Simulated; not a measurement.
# N2C8Mg4Cu2, r2SCAN: a self-consistent calculation at fixed positions

Program: an electronic-structure code (development build), plane waves with its own PAW datasets. The cell is a known structure type with other elements put in, then strained and with its atoms displaced. It was generated, and needn't be a real material.

## Input

Lengths are in Å, energies in eV and positions fractional. Keys for the starting density, mixing and convergence are left out.

```yaml
crystal:
  lattice:
    - [0.170823, 6.143846, 0.108468]
    - [6.191116, -2.896492, -0.084564]
    - [-1.737503, 2.890888, -7.105069]
  atoms:
    - { symbol: "N", position: [0.88175, 0.868891, 0.126106] }
    - { symbol: "N", position: [0.105856, 0.123971, 0.880851] }
    - { symbol: C, position: [0.864349, 0.00717, 0.282955] }
    - { symbol: C, position: [0.175372, 0.006846, 0.686369] }
    - { symbol: C, position: [0.778043, 0.673148, 0.128317] }
    - { symbol: C, position: [0.245016, 0.364982, 0.871375] }
    - { symbol: C, position: [0.745628, 0.884873, 0.024986] }
    - { symbol: C, position: [0.895608, 0.111434, 0.972855] }
    - { symbol: C, position: [0.215698, 0.086977, 0.985148] }
    - { symbol: C, position: [0.119625, 0.904051, 0.018306] }
    - { symbol: Mg, position: [0.158715, 0.616501, 0.300589] }
    - { symbol: Mg, position: [0.851249, 0.386069, 0.681478] }
    - { symbol: Cu, position: [0.238991, 0.48895, 0.494714] }
    - { symbol: Cu, position: [0.729833, 0.481745, 0.516392] }
    - { symbol: Mg, position: [0.462673, 0.251875, 0.348173] }
    - { symbol: Mg, position: [0.560589, 0.751452, 0.669279] }
kpoints:
  mp_grid: { grid: [4, 3, 3], shift: [0.0, 0.0, 0.5] }
magnetization:
  spin_polarized: false
scf:
  occupations: { method: fermi_dirac, width: 0.0612 }
  lower_state_search: "off"
hamiltonian:
  pseudopotentials: { kind: paw }
  xc: r2scan
basis:
  ecutwfc: 500
```

## Result

- Free energy: -23710.8263 eV per cell, -1481.9266 eV per atom (its zero depends on the PAW datasets)
- Energy extrapolated to zero smearing: -23710.7896 eV per cell
- Valence electrons: 120
- k-points at the start of the run: 19
- Spin: not polarised

Electrons near each atom are the smooth valence density's integral over a sphere (radii in Å: N 1.02, C 1.06, Mg 1.40, Cu 1.40). The spheres may overlap, only waves up to 11 Å⁻¹ are summed, and the values aren't ionic charges.

| Atom | Electrons |
|---|---|
| N 1 | 6.62 |
| N 2 | 6.19 |
| C 3 | 4.12 |
| C 4 | 3.57 |
| C 5 | 4.21 |
| C 6 | 3.42 |
| C 7 | 4.17 |
| C 8 | 4.63 |
| C 9 | 4.85 |
| C 10 | 4.81 |
| Mg 11 | 8.78 |
| Mg 12 | 9.08 |
| Cu 13 | 18.61 |
| Cu 14 | 18.73 |
| Mg 15 | 8.90 |
| Mg 16 | 8.77 |

Long-wave Fourier components of the smooth valence density, as the integral over the cell of the density times exp(-iG·r), in electrons:

| h k l | d, Å | Re | Im |
|---|---|---|---|
| 0 0 1 | 7.165 | -28.6 | 1.05 |
| 0 1 0 | 6.085 | -28.4 | -2.68 |
| 1 0 0 | 5.471 | 9.07 | 0.40 |
| 0 1 -1 | 5.311 | 43.7 | 6.70 |
| 1 -1 1 | 5.166 | 11.0 | 2.24 |
| 1 0 1 | 4.965 | 9.70 | -1.29 |
| 1 -1 0 | 4.918 | 11.5 | 0.29 |
| 0 1 1 | 4.170 | 51.0 | 3.38 |
| 1 0 -1 | 3.916 | 19.5 | 0.51 |
| 1 -1 2 | 3.712 | 9.45 | -1.87 |
| 0 0 2 | 3.582 | 20.3 | -3.57 |
| 1 1 0 | 3.547 | 0.51 | -0.18 |
| 0 1 -2 | 3.474 | -35.5 | -6.72 |
| 1 -1 -1 | 3.446 | 19.1 | 1.10 |

This state isn't known to be the ground state.
